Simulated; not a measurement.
# GeAl2S4Sr, PBE: a self-consistent calculation at fixed positions

Program: an electronic-structure code (development build), plane waves with its own PAW datasets. The cell is a known structure type with other elements put in, at an estimated volume. It was generated, and needn't be a real material.

## Input

Lengths are in Å, energies in eV and positions fractional. Keys for the starting density, mixing and convergence are left out.

```yaml
crystal:
  lattice:
    - [-3.343087, 3.343087, 3.925239]
    - [3.343087, -3.343087, 3.925239]
    - [3.343087, 3.343087, -3.925239]
  atoms:
    - { symbol: Ge, position: [0.5, 0.5, 0.0] }
    - { symbol: Al, position: [0.75, 0.25, 0.5] }
    - { symbol: Al, position: [0.25, 0.75, 0.5] }
    - { symbol: S, position: [0.5323, 0.5323, 0.3766] }
    - { symbol: S, position: [0.4677, 0.8443, 0.0] }
    - { symbol: S, position: [0.1557, 0.1557, 0.6234] }
    - { symbol: S, position: [0.8443, 0.4677, 0.0] }
    - { symbol: Sr, position: [0.0, 0.0, 0.0] }
kpoints:
  mp_grid: { grid: [4, 4, 4], shift: [0.5, 0.5, 0.5] }
magnetization:
  spin_polarized: false
scf:
  occupations: { method: fermi_dirac, width: 0.0151 }
  lower_state_search: "off"
hamiltonian:
  pseudopotentials: { kind: paw }
  xc: pbe
basis:
  ecutwfc: 420
```

## Result

- Free energy: -12526.1810 eV per cell, -1565.7726 eV per atom (its zero depends on the PAW datasets)
- Energy extrapolated to zero smearing: -12526.1789 eV per cell
- Valence electrons: 54
- k-points at the start of the run: 11
- Spin: not polarised

Electrons near each atom are the smooth valence density's integral over a sphere (radii in Å: Ge 1.40, Al 1.40, S 1.32, Sr 1.40). The spheres may overlap, only waves up to 11 Å⁻¹ are summed, and the values aren't ionic charges.

| Atom | Electrons |
|---|---|
| Ge 1 | 13.67 |
| Al 2 | 1.94 |
| Al 3 | 1.94 |
| S 4 | 5.46 |
| S 5 | 5.46 |
| S 6 | 5.46 |
| S 7 | 5.46 |
| Sr 8 | 7.97 |

Long-wave Fourier components of the smooth valence density, as its integral over the cell times exp(-iG·r), in electrons:

| h k l | d, Å | Re | Im |
|---|---|---|---|
| 0 1 0 | 5.090 | -8.56 | 0.00 |
| 0 1 -1 | 5.090 | -8.56 | 0.00 |
| 1 0 0 | 5.090 | -8.56 | 0.00 |
| 1 0 -1 | 5.090 | -8.56 | 0.00 |
| 0 0 1 | 4.728 | 17.8 | 0.00 |
| 1 -1 0 | 4.728 | 17.8 | 0.00 |
| 1 1 -1 | 3.925 | 9.15 | 0.00 |
| 1 -1 1 | 3.343 | 7.97 | 0.00 |
| 1 -1 -1 | 3.343 | 7.97 | 0.00 |
| 0 2 -1 | 3.020 | 14.5 | 8.47 |
| 1 1 0 | 3.020 | 14.5 | -8.47 |
| 1 1 -2 | 3.020 | 14.5 | -8.47 |
| 2 0 -1 | 3.020 | 14.5 | 8.47 |
| 0 1 1 | 2.794 | -3.60 | 5.05 |

This state isn't known to be the ground state.
